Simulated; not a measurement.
# Pt5Ce, r2SCAN +U with spin-orbit coupling: a self-consistent calculation at fixed positions

Program: an electronic-structure code (development build), plane waves with its own PAW datasets. The cell is strained, with displaced atoms. It was generated, and needn't be a real material.

## Input

Lengths are in Å, energies in eV and positions fractional. Keys for the starting density, mixing and convergence are left out.

```yaml
crystal:
  lattice:
    - [5.214087, 0.025367, 0.05198]
    - [-2.585076, 4.577111, -0.035217]
    - [0.042427, -0.008696, 4.381657]
  atoms:
    - { symbol: Pt, position: [0.509471, 0.005311, 0.493535] }
    - { symbol: Pt, position: [0.490337, 0.490134, 0.490481] }
    - { symbol: Pt, position: [0.002448, 0.514903, 0.489356] }
    - { symbol: Ce, position: [0.008813, 0.005064, 0.002765], spin: 1, spin_axis: [0.60103, 0.16614, 0.78176] }
    - { symbol: Pt, position: [0.324413, 0.658802, 0.992993] }
    - { symbol: Pt, position: [0.666386, 0.335083, 0.006636] }
kpoints:
  mp_grid: { grid: [4, 4, 4], shift: [0.0, 0.0, 0.0] }
magnetization:
  noncollinear: true
  spin_orbit: true
scf:
  occupations: { method: fermi_dirac }
hamiltonian:
  pseudopotentials: { kind: paw_fr }
  xc: r2scan
  hubbard:
    projectors: all-electron-ortho-atomic
    sites: [{ species: Ce, l: f, u_eff: 6.63 }]
basis:
  ecutwfc: 500
```

## Result

- Free energy: -69138.3591 eV per cell, -11523.0598 eV per atom (its zero depends on the PAW datasets)
- Energy extrapolated to zero smearing: -69138.3041 eV per cell
- Valence electrons: 102
- k-points at the start of the run: 64
- Spin: spinor wavefunctions
- Total spin moment of the cell: about (0.6, 0.2, 0.8) μB

Electrons near each atom are the smooth valence density's integral over a sphere (radii in Å: Pt 1.40, Ce 1.40). The spheres may overlap, only waves up to 11 Å⁻¹ are summed, and the values aren't ionic charges. The spin moments are the program's own, under a smooth weight round each atom that overlaps its neighbours', so an atom can show some of a neighbour's spin and they needn't add up to the total.

| Atom | Electrons | Spin moment (x, y, z), μB |
|---|---|---|
| Pt 1 | 17.27 | 0.00, 0.00, 0.00 |
| Pt 2 | 17.33 | 0.00, 0.00, 0.00 |
| Pt 3 | 17.32 | 0.00, 0.00, 0.00 |
| Ce 4 | 9.30 | 0.55, 0.15, 0.71 |
| Pt 5 | 17.27 | 0.00, 0.00, -0.01 |
| Pt 6 | 17.28 | 0.00, 0.00, -0.01 |

Eigenvalues of the Hubbard occupation matrices (spin and orbital together):

- Ce 4 4f: 0.00 0.00 0.01 0.01 0.01 0.01 0.01 0.01 0.01 0.01 0.01 0.01 0.01 0.99

Long-wave Fourier components of the smooth valence density, as its integral over the cell times exp(-iG·r), in electrons:

| h k l | d, Å | Re | Im |
|---|---|---|---|
| 0 1 0 | 4.590 | -21.7 | -0.56 |
| 1 0 0 | 4.552 | -20.3 | -1.06 |
| 1 -1 0 | 4.514 | -20.9 | -1.08 |
| 0 0 1 | 4.381 | -6.57 | -2.45 |
| 1 0 1 | 3.181 | 6.31 | -0.10 |
| 0 1 -1 | 3.176 | 5.09 | -1.23 |
| 1 -1 1 | 3.174 | 4.06 | 0.81 |
| 0 1 1 | 3.163 | 3.41 | 0.48 |
| 1 0 -1 | 3.133 | 4.52 | -0.70 |
| 1 -1 -1 | 3.114 | 5.70 | -0.05 |
| 1 1 0 | 2.650 | 12.9 | 3.72 |
| 1 -2 0 | 2.628 | 12.6 | 1.99 |
| 2 -1 0 | 2.607 | 12.6 | -1.49 |
| 0 2 0 | 2.295 | 18.8 | -1.45 |

This state isn't known to be the ground state. An open f shell has many self-consistent states, and a run often ends in a higher one.
